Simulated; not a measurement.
# In4Au2Ca2, r2SCAN: a self-consistent calculation at fixed positions

Program: an electronic-structure code (development build), plane waves with its own PAW datasets. The cell is strained, with displaced atoms. It was generated, and needn't be a real material.

## Input

Lengths are in Å, energies in eV and positions fractional. Keys for the starting density, mixing and convergence are left out.

```yaml
crystal:
  lattice:
    - [4.482948, 0.068312, 0.049035]
    - [2.161029, -5.197795, 0.032831]
    - [-0.08163, 0.011752, -8.126699]
  atoms:
    - { symbol: In, position: [0.296531, 0.278361, 0.930121] }
    - { symbol: In, position: [0.585732, 0.72509, 0.421485] }
    - { symbol: In, position: [0.609009, 0.672239, 0.073708] }
    - { symbol: In, position: [0.314482, 0.287665, 0.568861] }
    - { symbol: Au, position: [0.780107, 0.405916, 0.777689] }
    - { symbol: Au, position: [0.231195, 0.580849, 0.256904] }
    - { symbol: Ca, position: [0.0821, 0.837724, 0.756908] }
    - { symbol: Ca, position: [0.850765, 0.172639, 0.281598] }
kpoints:
  mp_grid: { grid: [4, 4, 3], shift: [0.5, 0.5, 0.0] }
magnetization:
  spin_polarized: false
scf:
  occupations: { method: methfessel_paxton, width: 0.0741 }
  lower_state_search: "off"
hamiltonian:
  pseudopotentials: { kind: paw }
  xc: r2scan
basis:
  ecutwfc: 500
```

## Result

- Free energy: -52420.4178 eV per cell, -6552.5522 eV per atom (its zero depends on the PAW datasets)
- Energy extrapolated to zero smearing: -52420.4180 eV per cell
- Valence electrons: 110
- k-points at the start of the run: 24
- Spin: not polarised

Electrons near each atom are the smooth valence density's integral over a sphere (radii in Å: In 1.40, Au 1.40, Ca 1.40). The spheres may overlap, only waves up to 11 Å⁻¹ are summed, and the values aren't ionic charges.

| Atom | Electrons |
|---|---|
| In 1 | 11.62 |
| In 2 | 11.66 |
| In 3 | 11.64 |
| In 4 | 11.51 |
| Au 5 | 18.05 |
| Au 6 | 18.15 |
| Ca 7 | 8.40 |
| Ca 8 | 8.44 |

Long-wave Fourier components of the smooth valence density, as its integral over the cell times exp(-iG·r), in electrons:

| h k l | d, Å | Re | Im |
|---|---|---|---|
| 0 0 1 | 8.125 | 1.05 | -0.98 |
| 0 1 0 | 5.230 | -30.6 | -2.32 |
| 0 1 -1 | 4.405 | -24.1 | -3.48 |
| 0 1 1 | 4.391 | 15.5 | 1.28 |
| 1 0 0 | 4.165 | -7.46 | -4.95 |
| 1 1 0 | 4.074 | 2.69 | -5.72 |
| 0 0 2 | 4.063 | -18.3 | 9.90 |
| 1 0 -1 | 3.734 | 8.22 | -4.51 |
| 1 0 1 | 3.679 | -5.62 | 9.39 |
| 1 1 -1 | 3.672 | -9.01 | 0.41 |
| 1 1 1 | 3.612 | 9.59 | -8.57 |
| 0 1 -2 | 3.214 | 7.34 | -0.34 |
| 0 1 2 | 3.203 | 12.5 | -1.98 |
| 1 0 -2 | 2.935 | -17.9 | -7.06 |

This state isn't known to be the ground state.
